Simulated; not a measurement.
# Na2In2S4O2, a composed functional: a self-consistent calculation at fixed positions

Program: an electronic-structure code (development build), plane waves with its own PAW datasets. The cell is a known structure type with other elements put in, at an estimated volume. It was generated, and needn't be a real material.

## Input

Lengths are in Å, energies in eV and positions fractional. Keys for the starting density, mixing and convergence are left out.

```yaml
crystal:
  lattice:
    - [3.90636, 0.0, 0.0]
    - [0.0, 3.907746, 0.0]
    - [0.0, 0.0, 12.457081]
  atoms:
    - { symbol: Na, position: [0.25, 0.25, 0.09593] }
    - { symbol: Na, position: [0.75, 0.75, 0.90407] }
    - { symbol: In, position: [0.25, 0.25, 0.60858] }
    - { symbol: In, position: [0.75, 0.75, 0.39142] }
    - { symbol: S, position: [0.25, 0.25, 0.4121] }
    - { symbol: S, position: [0.75, 0.75, 0.5879] }
    - { symbol: S, position: [0.25, 0.25, 0.79446] }
    - { symbol: S, position: [0.75, 0.75, 0.20554] }
    - { symbol: O, position: [0.75, 0.25, 0.0] }
    - { symbol: O, position: [0.25, 0.75, 0.0] }
kpoints:
  mp_grid: { grid: [5, 5, 2], shift: [0.5, 0.5, 0.5] }
magnetization:
  spin_polarized: false
scf:
  occupations: { method: fermi_dirac }
  lower_state_search: "off"
hamiltonian:
  pseudopotentials: { kind: paw }
  xc:
    exchange: { pbe: { weight: 1.0, kappa: 0.478, mu: 0.1588 } }
    correlation: { pbe: { weight: 1.0, beta: 0.0338 } }
total_charge: -2
basis:
  ecutwfc: 420
```

## Result

- Free energy: -18757.6747 eV per cell, -1875.7675 eV per atom (its zero depends on the PAW datasets)
- Energy extrapolated to zero smearing: -18757.5862 eV per cell
- Valence electrons: 82
- k-points at the start of the run: 9
- Spin: not polarised

Electrons near each atom are the smooth valence density's integral over a sphere (radii in Å: Na 1.40, In 1.40, S 1.32, O 0.95). The spheres may overlap, only waves up to 11 Å⁻¹ are summed, and the values aren't ionic charges.

| Atom | Electrons |
|---|---|
| Na 1 | 8.52 |
| Na 2 | 8.52 |
| In 3 | 11.69 |
| In 4 | 11.69 |
| S 5 | 5.47 |
| S 6 | 5.47 |
| S 7 | 5.32 |
| S 8 | 5.32 |
| O 9 | 5.38 |
| O 10 | 5.38 |

Long-wave Fourier components of the smooth valence density, as its integral over the cell times exp(-iG·r), in electrons:

| h k l | d, Å | Re | Im |
|---|---|---|---|
| 0 0 1 | 12.457 | 0.51 | 0.00 |
| 0 0 2 | 6.229 | 17.6 | 0.00 |
| 0 0 3 | 4.152 | 10.3 | 0.00 |
| 0 1 1 | 3.729 | 6.19 | 0.00 |
| 0 1 -1 | 3.729 | -6.19 | 0.00 |
| 1 0 1 | 3.727 | 6.19 | 0.00 |
| 1 0 -1 | 3.727 | -6.19 | 0.00 |
| 0 1 2 | 3.310 | -20.2 | 0.00 |
| 0 1 -2 | 3.310 | 20.2 | 0.00 |
| 1 0 2 | 3.309 | -20.2 | 0.00 |
| 1 0 -2 | 3.309 | 20.2 | 0.00 |
| 0 0 4 | 3.114 | -15.7 | 0.00 |
| 0 1 3 | 2.846 | -8.16 | 0.00 |
| 0 1 -3 | 2.846 | 8.16 | 0.00 |

This state isn't known to be the ground state.
